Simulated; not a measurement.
# I2Ag2, r2SCAN: a self-consistent calculation at fixed positions

Program: an electronic-structure code (development build), plane waves with its own PAW datasets. The cell matches entry 1509387 of the Crystallography Open Database, at 1.009 times its volume per atom.

## Input

Lengths are in Å, energies in eV and positions fractional. Keys for the starting density, mixing and convergence are left out.

```yaml
crystal:
  lattice:
    - [4.59303, 0.0, 0.0]
    - [0.0, 4.59303, 0.0]
    - [0.0, 0.0, 6.01707]
  atoms:
    - { symbol: I, position: [0.5, 0.0, 0.3] }
    - { symbol: I, position: [0.0, 0.5, 0.7] }
    - { symbol: Ag, position: [0.0, 0.0, 0.0] }
    - { symbol: Ag, position: [0.5, 0.5, 0.0] }
kpoints:
  mp_grid: { grid: [4, 4, 3], shift: [0.5, 0.5, 0.0] }
magnetization:
  spin_polarized: false
scf:
  occupations: { method: fermi_dirac }
  lower_state_search: "off"
hamiltonian:
  pseudopotentials: { kind: paw }
  xc: r2scan
basis:
  ecutwfc: 500
```

## Result

- Free energy: -30265.1177 eV per cell, -7566.2794 eV per atom (its zero depends on the PAW datasets)
- Energy extrapolated to zero smearing: -30265.1177 eV per cell
- Valence electrons: 72
- k-points at the start of the run: 6
- Spin: not polarised

Electrons near each atom are the smooth valence density's integral over a sphere (radii in Å: I 1.40, Ag 1.40). The spheres may overlap, only waves up to 11 Å⁻¹ are summed, and the values aren't ionic charges.

| Atom | Electrons |
|---|---|
| I 1 | 15.08 |
| I 2 | 15.08 |
| Ag 3 | 17.94 |
| Ag 4 | 17.94 |

Long-wave Fourier components of the smooth valence density, as the integral over the cell of the density times exp(-iG·r), in electrons:

| h k l | d, Å | Re | Im |
|---|---|---|---|
| 0 0 1 | 6.017 | 24.8 | 0.00 |
| 0 1 1 | 3.651 | 0.00 | -22.3 |
| 0 1 -1 | 3.651 | 0.00 | 22.3 |
| 1 0 1 | 3.651 | 0.00 | 22.3 |
| 1 0 -1 | 3.651 | 0.00 | -22.3 |
| 1 1 0 | 3.248 | 5.16 | 0.00 |
| 1 -1 0 | 3.248 | 5.16 | 0.00 |
| 0 0 2 | 3.009 | 8.94 | 0.00 |
| 1 1 1 | 2.858 | 30.4 | 0.00 |
| 1 1 -1 | 2.858 | 30.4 | 0.00 |
| 1 -1 1 | 2.858 | 30.4 | 0.00 |
| 1 -1 -1 | 2.858 | 30.4 | 0.00 |
| 0 1 2 | 2.517 | 0.00 | 9.95 |
| 0 1 -2 | 2.517 | 0.00 | -9.95 |

This state isn't known to be the ground state.
